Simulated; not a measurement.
# F8Cs2As2, a composed functional: a self-consistent calculation at fixed positions

Program: an electronic-structure code (development build), plane waves with its own PAW datasets. The cell is a slab in vacuum. It was generated, and needn't be a real material.

## Input

Lengths are in Å, energies in eV and positions fractional. Keys for the starting density, mixing and convergence are left out.

```yaml
crystal:
  lattice:
    - [8.357984, 0.0, 0.0]
    - [2.470169, 8.422536, 0.0]
    - [0.0, 0.0, 20.26602524]
  atoms:
    - { symbol: F, position: [0.602331, 0.666564, 0.48808471] }
    - { symbol: F, position: [0.856211, 0.200143, 0.56882006] }
    - { symbol: Cs, position: [0.245348, 0.672742, 0.56384127] }
    - { symbol: Cs, position: [0.160763, 0.182932, 0.42731659] }
    - { symbol: F, position: [0.81184, 0.799659, 0.55054877] }
    - { symbol: F, position: [0.615474, 0.089132, 0.46897847] }
    - { symbol: As, position: [0.767885, 0.596659, 0.54323331] }
    - { symbol: As, position: [0.612336, 0.313482, 0.44431077] }
    - { symbol: F, position: [0.186892, 0.813709, 0.41942117] }
    - { symbol: F, position: [0.205152, 0.048812, 0.58057883] }
    - { symbol: F, position: [0.929641, 0.549041, 0.48495052] }
    - { symbol: F, position: [0.438478, 0.345418, 0.49270109] }
kpoints:
  mp_grid: { grid: [3, 2, 1], shift: [0.5, 0.5, 0.0] }
magnetization:
  spin_polarized: false
scf:
  occupations: { method: fermi_dirac }
  lower_state_search: "off"
hamiltonian:
  pseudopotentials: { kind: paw }
  xc: { exchange: b88, correlation: lda }
efield:
  axis: 3
  dipole_correction: true
basis:
  ecutwfc: 420
```

## Result

- Free energy: -27875.0109 eV per cell, -2322.9176 eV per atom (its zero depends on the PAW datasets)
- Energy extrapolated to zero smearing: -27874.8360 eV per cell
- Valence electrons: 104
- k-points at the start of the run: 3
- Spin: not polarised

Electrons near each atom are the smooth valence density's integral over a sphere (radii in Å: F 0.96, Cs 1.40, As 1.40). The spheres may overlap, only waves up to 11 Å⁻¹ are summed, and the values aren't ionic charges.

| Atom | Electrons |
|---|---|
| F 1 | 6.74 |
| F 2 | 6.49 |
| Cs 3 | 6.67 |
| Cs 4 | 6.67 |
| F 5 | 6.64 |
| F 6 | 6.59 |
| As 7 | 14.80 |
| As 8 | 14.24 |
| F 9 | 6.57 |
| F 10 | 6.52 |
| F 11 | 6.74 |
| F 12 | 6.76 |

Long-wave Fourier components of the smooth valence density, as the integral over the cell of the density times exp(-iG·r), in electrons:

| h k l | d, Å | Re | Im |
|---|---|---|---|
| 0 0 1 | 20.266 | -96.9 | 0.81 |
| 0 0 2 | 10.133 | 77.7 | -1.49 |
| 0 1 0 | 8.422 | -11.0 | -2.06 |
| 1 0 0 | 8.020 | -3.88 | 16.6 |
| 0 1 1 | 7.778 | 4.85 | 1.32 |
| 0 1 -1 | 7.778 | 18.6 | 1.89 |
| 1 0 1 | 7.457 | 1.41 | -11.8 |
| 1 0 -1 | 7.457 | 8.10 | -23.2 |
| 1 1 0 | 6.850 | 5.52 | -5.70 |
| 0 0 3 | 6.755 | -51.4 | 1.81 |
| 1 1 1 | 6.489 | 1.14 | 0.70 |
| 1 1 -1 | 6.489 | -8.78 | 8.38 |
| 0 1 2 | 6.477 | -0.96 | 0.20 |
| 0 1 -2 | 6.477 | -26.5 | -0.96 |

This state isn't known to be the ground state.
